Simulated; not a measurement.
# InSb, PBE: a self-consistent calculation at fixed positions

Program: an electronic-structure code (development build), plane waves with its own PAW datasets. The cell is a known structure type with other elements put in, then strained and with its atoms displaced. It was generated, and needn't be a real material.

## Input

Lengths are in Å, energies in eV and positions fractional. Keys for the starting density, mixing and convergence are left out.

```yaml
crystal:
  lattice:
    - [0.038128, 3.178686, 3.142009]
    - [3.155349, 0.026799, 3.153339]
    - [3.166429, 3.201095, 0.015719]
  atoms:
    - { symbol: In, position: [0.984416, 0.997882, 0.99401] }
    - { symbol: Sb, position: [0.266841, 0.248399, 0.232827] }
kpoints:
  mp_grid: { grid: [5, 5, 5], shift: [0.5, 0.0, 0.0] }
magnetization:
  spin_polarized: false
scf:
  occupations: { method: fermi_dirac }
  lower_state_search: "off"
hamiltonian:
  pseudopotentials: { kind: paw }
  xc: pbe
basis:
  ecutwfc: 420
```

## Result

- Free energy: -12082.2526 eV per cell, -6041.1263 eV per atom (its zero depends on the PAW datasets)
- Energy extrapolated to zero smearing: -12082.2524 eV per cell
- Valence electrons: 28
- k-points at the start of the run: 63
- Spin: not polarised

Electrons near each atom are the smooth valence density's integral over a sphere (radii in Å: In 1.40, Sb 1.40). The spheres may overlap, only waves up to 11 Å⁻¹ are summed, and the values aren't ionic charges.

| Atom | Electrons |
|---|---|
| In 1 | 11.63 |
| Sb 2 | 13.31 |

Long-wave Fourier components of the smooth valence density, as its integral over the cell times exp(-iG·r), in electrons:

| h k l | d, Å | Re | Im |
|---|---|---|---|
| 1 1 1 | 3.671 | 8.59 | 11.6 |
| 0 0 1 | 3.647 | 9.87 | -9.91 |
| 0 1 0 | 3.630 | 8.85 | -10.2 |
| 1 0 0 | 3.612 | 7.60 | -9.35 |
| 1 0 1 | 3.176 | -1.47 | 1.05 |
| 0 1 1 | 3.142 | -1.33 | -0.69 |
| 1 1 0 | 3.140 | -1.39 | 1.75 |
| 1 1 2 | 2.251 | 12.1 | 1.84 |
| 2 1 1 | 2.234 | 11.9 | 0.74 |
| 0 1 -1 | 2.232 | 12.1 | -0.78 |
| 1 2 1 | 2.230 | 12.0 | 1.04 |
| 1 -1 0 | 2.216 | 11.9 | -0.29 |
| 1 0 -1 | 2.211 | 11.8 | -1.05 |
| 2 1 2 | 1.922 | 4.30 | -4.24 |

This state isn't known to be the ground state.
